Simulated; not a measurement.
# Se2SiBr, r2SCAN: a self-consistent calculation at fixed positions

Program: an electronic-structure code (development build), plane waves with its own PAW datasets. The cell is a known structure type with other elements put in, then strained and with its atoms displaced. It was generated, and needn't be a real material.

## Input

Lengths are in Å, energies in eV and positions fractional. Keys for the starting density, mixing and convergence are left out.

```yaml
crystal:
  lattice:
    - [2.095766, 3.44339, 0.014478]
    - [-1.980135, 3.37663, 0.059041]
    - [-0.121731, -2.194105, 7.326196]
  atoms:
    - { symbol: Se, position: [0.272129, 0.23951, 0.675245] }
    - { symbol: Se, position: [0.678034, 0.765802, 0.272034] }
    - { symbol: Si, position: [0.51935, 0.494998, 0.531321] }
    - { symbol: Br, position: [0.961026, 0.012414, 0.98661] }
kpoints:
  mp_grid: { grid: [5, 5, 3], shift: [0.0, 0.5, 0.0] }
magnetization:
  spin_polarized: false
scf:
  occupations: { method: fermi_dirac }
  lower_state_search: "off"
hamiltonian:
  pseudopotentials: { kind: paw }
  xc: r2scan
basis:
  ecutwfc: 500
```

## Result

- Free energy: -14386.9485 eV per cell, -3596.7371 eV per atom (its zero depends on the PAW datasets)
- Energy extrapolated to zero smearing: -14386.8965 eV per cell
- Valence electrons: 43
- k-points at the start of the run: 38
- Spin: not polarised

Electrons near each atom are the smooth valence density's integral over a sphere (radii in Å: Se 1.40, Si 1.40, Br 1.40). The spheres may overlap, only waves up to 11 Å⁻¹ are summed, and the values aren't ionic charges.

| Atom | Electrons |
|---|---|
| Se 1 | 14.95 |
| Se 2 | 14.66 |
| Si 3 | 2.99 |
| Br 4 | 5.93 |

Long-wave Fourier components of the smooth valence density, as its integral over the cell times exp(-iG·r), in electrons:

| h k l | d, Å | Re | Im |
|---|---|---|---|
| 0 0 1 | 7.348 | -5.72 | -0.42 |
| 0 0 2 | 3.674 | -13.5 | -6.26 |
| 1 0 0 | 3.500 | -4.65 | -0.04 |
| 0 1 0 | 3.420 | 4.07 | -0.39 |
| 1 0 -1 | 3.387 | -14.4 | 0.79 |
| 1 1 -1 | 3.357 | 13.6 | -0.11 |
| 1 1 0 | 3.276 | -17.7 | -2.66 |
| 0 1 -1 | 3.261 | -17.5 | 3.77 |
| 1 0 1 | 2.973 | 23.9 | 7.40 |
| 0 1 1 | 2.962 | 23.2 | 2.83 |
| 1 1 -2 | 2.870 | 17.4 | -2.54 |
| 1 0 -2 | 2.776 | 17.6 | -2.75 |
| 1 1 1 | 2.726 | 3.38 | 1.32 |
| 0 1 -2 | 2.676 | 11.1 | -4.24 |

This state isn't known to be the ground state.
